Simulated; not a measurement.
# HSiGaCa, r2SCAN: a self-consistent calculation at fixed positions

Program: an electronic-structure code (development build), plane waves with its own PAW datasets. The cell is a known structure type with other elements put in, then strained and with its atoms displaced. It was generated, and needn't be a real material.

## Input

Lengths are in Å, energies in eV and positions fractional. Keys for the starting density, mixing and convergence are left out.

```yaml
crystal:
  lattice:
    - [4.047986, 0.027239, -0.026421]
    - [-2.000403, 3.558041, 0.003182]
    - [-0.030759, -0.013481, 4.822802]
  atoms:
    - { symbol: H, position: [0.660675, 0.315151, 0.92998], spin: 0.25 }
    - { symbol: Si, position: [0.336364, 0.678441, 0.427782], spin: 0.25 }
    - { symbol: Ga, position: [0.651069, 0.323765, 0.562738], spin: 0.25 }
    - { symbol: Ca, position: [0.982234, 0.975097, 0.993425], spin: 0.25 }
kpoints:
  mp_grid: { grid: [5, 5, 4], shift: [0.5, 0.5, 0.5] }
magnetization:
  spin_polarized: true
scf:
  occupations: { method: fermi_dirac, width: 0.0404 }
hamiltonian:
  pseudopotentials: { kind: paw }
  xc: r2scan
basis:
  ecutwfc: 500
total_charge: 1.0
```

## Result

- Free energy: -6275.6327 eV per cell, -1568.9082 eV per atom (its zero depends on the PAW datasets)
- Energy extrapolated to zero smearing: -6275.6293 eV per cell
- Valence electrons: 27
- k-points at the start of the run: 50
- Spin: collinear
- Total spin moment of the cell: about 0.7 μB

Electrons near each atom are the smooth valence density's integral over a sphere (radii in Å: H 0.66, Si 1.40, Ga 1.40, Ca 1.40). The spheres may overlap, only waves up to 11 Å⁻¹ are summed, and the values aren't ionic charges. The spin moments are the program's own, from other spheres that don't overlap.

| Atom | Electrons | Spin moment, μB |
|---|---|---|
| H 1 | 0.64 | 0.05 |
| Si 2 | 3.12 | 0.17 |
| Ga 3 | 12.12 | 0.01 |
| Ca 4 | 8.30 | 0.02 |

Long-wave Fourier components of the smooth valence density, as its integral over the cell times exp(-iG·r), in electrons:

| h k l | d, Å | Re | Im |
|---|---|---|---|
| 0 0 1 | 4.822 | -4.09 | 3.83 |
| 0 1 0 | 3.571 | 0.83 | -7.14 |
| 1 0 0 | 3.542 | -0.73 | 8.04 |
| 1 -1 0 | 3.502 | 0.38 | -8.31 |
| 0 1 -1 | 2.878 | 5.42 | 8.11 |
| 1 0 -1 | 2.874 | 13.6 | -3.12 |
| 0 1 1 | 2.863 | 12.6 | 5.61 |
| 1 -1 -1 | 2.845 | 5.62 | 7.10 |
| 1 0 1 | 2.836 | 6.74 | -6.54 |
| 1 -1 1 | 2.822 | 12.6 | 4.48 |
| 0 0 2 | 2.411 | 10.9 | -4.44 |
| 1 1 0 | 2.064 | 11.1 | 2.18 |
| 1 -2 0 | 2.040 | 11.0 | -0.98 |
| 2 -1 0 | 2.024 | 11.0 | 1.17 |

This state isn't known to be the ground state.
